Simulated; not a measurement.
# Cs3AlF6, PBE: a self-consistent calculation at fixed positions

Program: an electronic-structure code (development build), plane waves with its own PAW datasets. The cell is strained, with displaced atoms. It was generated, and needn't be a real material.

## Input

Lengths are in Å, energies in eV and positions fractional. Keys for the starting density, mixing and convergence are left out.

```yaml
crystal:
  lattice:
    - [0.001236, 4.605883, 4.609652]
    - [4.597144, 0.001545, 4.609342]
    - [4.596973, 4.605402, 0.001716]
  atoms:
    - { symbol: Cs, position: [0.239369, 0.248821, 0.25534] }
    - { symbol: Cs, position: [0.753024, 0.758938, 0.755786] }
    - { symbol: Cs, position: [0.98611, 0.019106, 0.006973] }
    - { symbol: Al, position: [0.484782, 0.497945, 0.502705] }
    - { symbol: F, position: [0.302053, 0.689939, 0.31836] }
    - { symbol: F, position: [0.302082, 0.696508, 0.691058] }
    - { symbol: F, position: [0.687002, 0.307687, 0.702747] }
    - { symbol: F, position: [0.688284, 0.313327, 0.298061] }
    - { symbol: F, position: [0.32685, 0.300773, 0.698565] }
    - { symbol: F, position: [0.682669, 0.714493, 0.305044] }
kpoints:
  mp_grid: { grid: [4, 4, 4], shift: [0.0, 0.5, 0.5] }
magnetization:
  spin_polarized: false
scf:
  occupations: { method: fermi_dirac }
  lower_state_search: "off"
hamiltonian:
  pseudopotentials: { kind: paw }
  xc: pbe
basis:
  ecutwfc: 420
```

## Result

- Free energy: -22413.8934 eV per cell, -2241.3893 eV per atom (its zero depends on the PAW datasets)
- Energy extrapolated to zero smearing: -22413.8934 eV per cell
- Valence electrons: 72
- k-points at the start of the run: 32
- Spin: not polarised

Electrons near each atom are the smooth valence density's integral over a sphere (radii in Å: Cs 1.40, Al 1.40, F 0.96). The spheres may overlap, only waves up to 11 Å⁻¹ are summed, and the values aren't ionic charges.

| Atom | Electrons |
|---|---|
| Cs 1 | 6.69 |
| Cs 2 | 6.69 |
| Cs 3 | 6.74 |
| Al 4 | 5.60 |
| F 5 | 6.80 |
| F 6 | 6.77 |
| F 7 | 6.75 |
| F 8 | 6.77 |
| F 9 | 6.82 |
| F 10 | 6.73 |

Long-wave Fourier components of the smooth valence density, as its integral over the cell times exp(-iG·r), in electrons:

| h k l | d, Å | Re | Im |
|---|---|---|---|
| 1 1 1 | 5.317 | -10.5 | -0.09 |
| 1 0 0 | 5.315 | -10.1 | 0.30 |
| 0 1 0 | 5.315 | -8.21 | -0.44 |
| 0 0 1 | 5.314 | -8.87 | -0.02 |
| 1 1 0 | 4.609 | 12.1 | 1.24 |
| 1 0 1 | 4.605 | 12.0 | 1.06 |
| 0 1 1 | 4.596 | 11.8 | -1.82 |
| 2 1 1 | 3.258 | 6.15 | 1.64 |
| 0 1 -1 | 3.257 | 4.48 | -1.21 |
| 1 2 1 | 3.255 | 4.67 | -0.01 |
| 1 0 -1 | 3.254 | 5.43 | 2.29 |
| 1 1 2 | 3.253 | 4.82 | -1.85 |
| 1 -1 0 | 3.253 | 5.06 | 0.56 |
| 2 2 1 | 2.779 | 5.14 | -2.18 |

This state isn't known to be the ground state.
